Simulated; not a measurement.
# S2CuSc, a composed functional: a self-consistent calculation at fixed positions

Program: an electronic-structure code (development build), plane waves with its own PAW datasets. The cell matches entry 1527295 of the Crystallography Open Database, at 0.962 times its volume per atom.

## Input

Lengths are in Å, energies in eV and positions fractional. Keys for the starting density, mixing and convergence are left out.

```yaml
crystal:
  lattice:
    - [3.68586971, 0.0, 0.0]
    - [-1.84293486, 3.1920542, 0.0]
    - [0.0, 0.0, 6.02052702]
  atoms:
    - { symbol: S, position: [0.3333, 0.6667, 0.776] }
    - { symbol: S, position: [0.6667, 0.3333, 0.2542] }
    - { symbol: Cu, position: [0.3333, 0.6667, 0.4126], spin: 1.0 }
    - { symbol: Sc, position: [0.0, 0.0, 0.0] }
kpoints:
  mp_grid: { grid: [3, 3, 2], shift: [0, 0, 0] }
magnetization:
  spin_polarized: true
scf:
  occupations: { method: fermi_dirac }
hamiltonian:
  pseudopotentials: { kind: paw }
  xc:
    exchange: pbe
    correlation: pbe
    exx: { coeff: 0.106, omega: 0.2 }
basis:
  ecutwfc: 420
```

## Result

The hybrid ran on the mesh above. Its free energy and density were then corrected to a 6×6×3 mesh, by adding the change that a PBE run showed between the two meshes.

- Free energy: -10570.5394 eV per cell, -2642.6349 eV per atom (its zero depends on the PAW datasets)
- Valence electrons: 42
- k-points at the start of the run: 8
- Spin: collinear, with every site's spin moment under 0.01 μB

Electrons near each atom are the smooth valence density's integral over a sphere (radii in Å: S 1.32, Cu 1.40, Sc 1.40). The spheres may overlap, only waves up to 11 Å⁻¹ are summed, and the values aren't ionic charges.

| Atom | Electrons |
|---|---|
| S 1 | 5.57 |
| S 2 | 5.58 |
| Cu 3 | 18.84 |
| Sc 4 | 9.62 |

Long-wave Fourier components of the smooth valence density, as its integral over the cell times exp(-iG·r), in electrons:

| h k l | d, Å | Re | Im |
|---|---|---|---|
| 0 0 1 | 6.021 | -5.13 | -9.18 |
| 1 -1 0 | 3.192 | -3.87 | 13.0 |
| 1 0 0 | 3.192 | -3.86 | -13.0 |
| 0 1 0 | 3.192 | -3.86 | 13.0 |
| 0 0 2 | 3.010 | 7.76 | 14.0 |
| 1 -1 1 | 2.820 | 14.1 | -6.35 |
| 1 -1 -1 | 2.820 | 9.45 | -13.8 |
| 0 1 1 | 2.820 | 14.1 | -6.36 |
| 0 1 -1 | 2.820 | 9.45 | -13.8 |
| 1 0 1 | 2.820 | 9.45 | 13.8 |
| 1 0 -1 | 2.820 | 14.1 | 6.36 |
| 1 -1 2 | 2.190 | -6.85 | -0.80 |
| 1 -1 -2 | 2.190 | 12.8 | 10.5 |
| 0 1 2 | 2.190 | -6.86 | -0.79 |

This state isn't known to be the ground state.
